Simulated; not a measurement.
# Mn2Ge2O6, PBE: a self-consistent calculation at fixed positions

Program: an electronic-structure code (development build), plane waves with its own PAW datasets. The cell matches entry 2000246 of the Crystallography Open Database, at 1.013 times its volume per atom.

## Input

Lengths are in Å, energies in eV and positions fractional. Keys for the starting density, mixing and convergence are left out.

```yaml
crystal:
  lattice:
    - [5.036456, 0.0, 0.0]
    - [-2.518228, 4.361705, 0.0]
    - [-2.518228, 1.453902, 4.795289]
  atoms:
    - { symbol: Mn, position: [0.36388, 0.63612, 0.09164] }
    - { symbol: Mn, position: [0.63612, 0.36388, 0.90836] }
    - { symbol: Ge, position: [0.15687, 0.84313, 0.47061] }
    - { symbol: Ge, position: [0.84313, 0.15687, 0.52939] }
    - { symbol: O, position: [0.5599, 0.796, 0.7221] }
    - { symbol: O, position: [0.204, 0.0418, 0.7221] }
    - { symbol: O, position: [0.9582, 0.4401, 0.7221] }
    - { symbol: O, position: [0.4401, 0.204, 0.2779] }
    - { symbol: O, position: [0.796, 0.9582, 0.2779] }
    - { symbol: O, position: [0.0418, 0.5599, 0.2779] }
kpoints:
  mp_grid: { grid: [4, 4, 4], shift: [0.0, 0.0, 0.0] }
magnetization:
  spin_polarized: false
scf:
  occupations: { method: cold, width: 0.2804 }
  lower_state_search: "off"
hamiltonian:
  pseudopotentials: { kind: paw }
  xc: pbe
basis:
  ecutwfc: 420
```

## Result

- Free energy: -19787.4221 eV per cell, -1978.7422 eV per atom (its zero depends on the PAW datasets)
- Energy extrapolated to zero smearing: -19787.3872 eV per cell
- Valence electrons: 94
- k-points at the start of the run: 14
- Spin: not polarised

Electrons near each atom are the smooth valence density's integral over a sphere (radii in Å: Mn 1.40, Ge 1.40, O 0.95). The spheres may overlap, only waves up to 11 Å⁻¹ are summed, and the values aren't ionic charges.

| Atom | Electrons |
|---|---|
| Mn 1 | 14.25 |
| Mn 2 | 14.25 |
| Ge 3 | 14.37 |
| Ge 4 | 14.37 |
| O 5 | 5.73 |
| O 6 | 5.73 |
| O 7 | 5.73 |
| O 8 | 5.73 |
| O 9 | 5.73 |
| O 10 | 5.73 |

Long-wave Fourier components of the smooth valence density, as its integral over the cell times exp(-iG·r), in electrons:

| h k l | d, Å | Re | Im |
|---|---|---|---|
| 0 0 1 | 4.795 | -7.16 | 0.00 |
| 0 1 0 | 4.174 | -0.37 | 0.00 |
| 1 0 0 | 4.174 | -0.37 | 0.00 |
| 1 -1 -1 | 4.174 | -0.37 | 0.00 |
| 0 1 1 | 3.730 | -15.2 | 0.00 |
| 1 0 -1 | 3.730 | -15.2 | 0.00 |
| 1 -1 0 | 3.730 | -15.2 | 0.00 |
| 1 -1 -2 | 2.775 | -29.3 | 0.00 |
| 0 1 -1 | 2.775 | -29.3 | 0.00 |
| 1 0 1 | 2.775 | -29.3 | 0.00 |
| 1 1 0 | 2.518 | 24.7 | 0.00 |
| 1 -2 -1 | 2.518 | 24.7 | 0.00 |
| 2 -1 -1 | 2.518 | 24.7 | 0.00 |
| 0 1 2 | 2.402 | 9.74 | 0.00 |

This state isn't known to be the ground state.
